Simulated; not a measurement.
# Bi4Li4F16, r2SCAN: a self-consistent calculation at fixed positions

Program: an electronic-structure code (development build), plane waves with its own PAW datasets. The cell is strained, with displaced atoms. It was generated, and needn't be a real material.

## Input

Lengths are in Å, energies in eV and positions fractional. Keys for the starting density, mixing and convergence are left out.

```yaml
crystal:
  lattice:
    - [-2.631661, 2.507113, 5.385657]
    - [5.432727, -0.096524, 0.124542]
    - [2.438613, 7.903125, -5.654867]
  atoms:
    - { symbol: Bi, position: [0.971619, 0.962463, 0.003343] }
    - { symbol: Bi, position: [0.514328, 0.984044, 0.512498] }
    - { symbol: Bi, position: [0.108772, 0.232134, 0.609066] }
    - { symbol: Bi, position: [0.610688, 0.248828, 0.119484] }
    - { symbol: Li, position: [0.232256, 0.492017, 0.250292] }
    - { symbol: Li, position: [0.748884, 0.501291, 0.742224] }
    - { symbol: Li, position: [0.398029, 0.741451, 0.883239] }
    - { symbol: Li, position: [0.885907, 0.76896, 0.375061] }
    - { symbol: F, position: [0.341565, 0.388694, 0.9915] }
    - { symbol: F, position: [0.828092, 0.376784, 0.492794] }
    - { symbol: F, position: [0.483472, 0.268688, 0.653898] }
    - { symbol: F, position: [0.998988, 0.297676, 0.146429] }
    - { symbol: F, position: [0.192005, 0.946576, 0.841186] }
    - { symbol: F, position: [0.705874, 0.940737, 0.341702] }
    - { symbol: F, position: [0.273646, 0.558604, 0.429808] }
    - { symbol: F, position: [0.782166, 0.57765, 0.938812] }
    - { symbol: F, position: [0.293605, 0.849401, 0.138021] }
    - { symbol: F, position: [0.816231, 0.871701, 0.632443] }
    - { symbol: F, position: [0.133212, 0.983222, 0.474969] }
    - { symbol: F, position: [0.624832, 0.990161, 0.96697] }
    - { symbol: F, position: [0.445595, 0.305617, 0.28911] }
    - { symbol: F, position: [0.952255, 0.28533, 0.784813] }
    - { symbol: F, position: [0.365875, 0.668263, 0.704597] }
    - { symbol: F, position: [0.87218, 0.683577, 0.212225] }
kpoints:
  mp_grid: { grid: [3, 4, 2], shift: [0.0, 0.5, 0.0] }
magnetization:
  spin_polarized: false
scf:
  occupations: { method: fermi_dirac }
  lower_state_search: "off"
hamiltonian:
  pseudopotentials: { kind: paw }
  xc: r2scan
basis:
  ecutwfc: 500
```

## Result

- Free energy: -63439.7479 eV per cell, -2643.3228 eV per atom (its zero depends on the PAW datasets)
- Energy extrapolated to zero smearing: -63439.7479 eV per cell
- Valence electrons: 184
- k-points at the start of the run: 12
- Spin: not polarised

Electrons near each atom are the smooth valence density's integral over a sphere (radii in Å: Bi 1.40, Li 1.40, F 0.96). The spheres may overlap, only waves up to 11 Å⁻¹ are summed, and the values aren't ionic charges.

| Atom | Electrons |
|---|---|
| Bi 1 | 12.50 |
| Bi 2 | 12.42 |
| Bi 3 | 12.62 |
| Bi 4 | 12.47 |
| Li 5 | 4.28 |
| Li 6 | 3.37 |
| Li 7 | 4.13 |
| Li 8 | 4.77 |
| F 9 | 6.75 |
| F 10 | 6.75 |
| F 11 | 6.76 |
| F 12 | 6.76 |
| F 13 | 6.71 |
| F 14 | 6.74 |
| F 15 | 6.74 |
| F 16 | 6.77 |
| F 17 | 6.73 |
| F 18 | 6.79 |
| F 19 | 6.78 |
| F 20 | 6.78 |
| F 21 | 6.72 |
| F 22 | 6.73 |
| F 23 | 6.73 |
| F 24 | 6.74 |

Long-wave Fourier components of the smooth valence density, as the integral over the cell of the density times exp(-iG·r), in electrons:

| h k l | d, Å | Re | Im |
|---|---|---|---|
| 0 0 1 | 9.590 | -0.92 | -0.01 |
| 1 0 0 | 5.858 | 1.50 | 1.98 |
| 1 0 -1 | 5.505 | -2.30 | 2.23 |
| 0 1 0 | 4.957 | 18.6 | -15.4 |
| 0 0 2 | 4.795 | 20.1 | -18.0 |
| 1 -1 -1 | 4.781 | 14.7 | -20.3 |
| 1 -1 0 | 4.700 | 2.67 | 1.45 |
| 0 1 1 | 4.653 | -1.15 | 6.06 |
| 1 0 1 | 4.611 | 12.3 | 13.7 |
| 0 1 -1 | 4.191 | -3.04 | -0.79 |
| 1 0 -2 | 4.131 | 0.72 | 2.73 |
| 1 -1 -2 | 3.954 | 1.65 | -0.91 |
| 1 -1 1 | 3.820 | -4.80 | -5.31 |
| 0 1 2 | 3.690 | -0.55 | -1.93 |

This state isn't known to be the ground state.
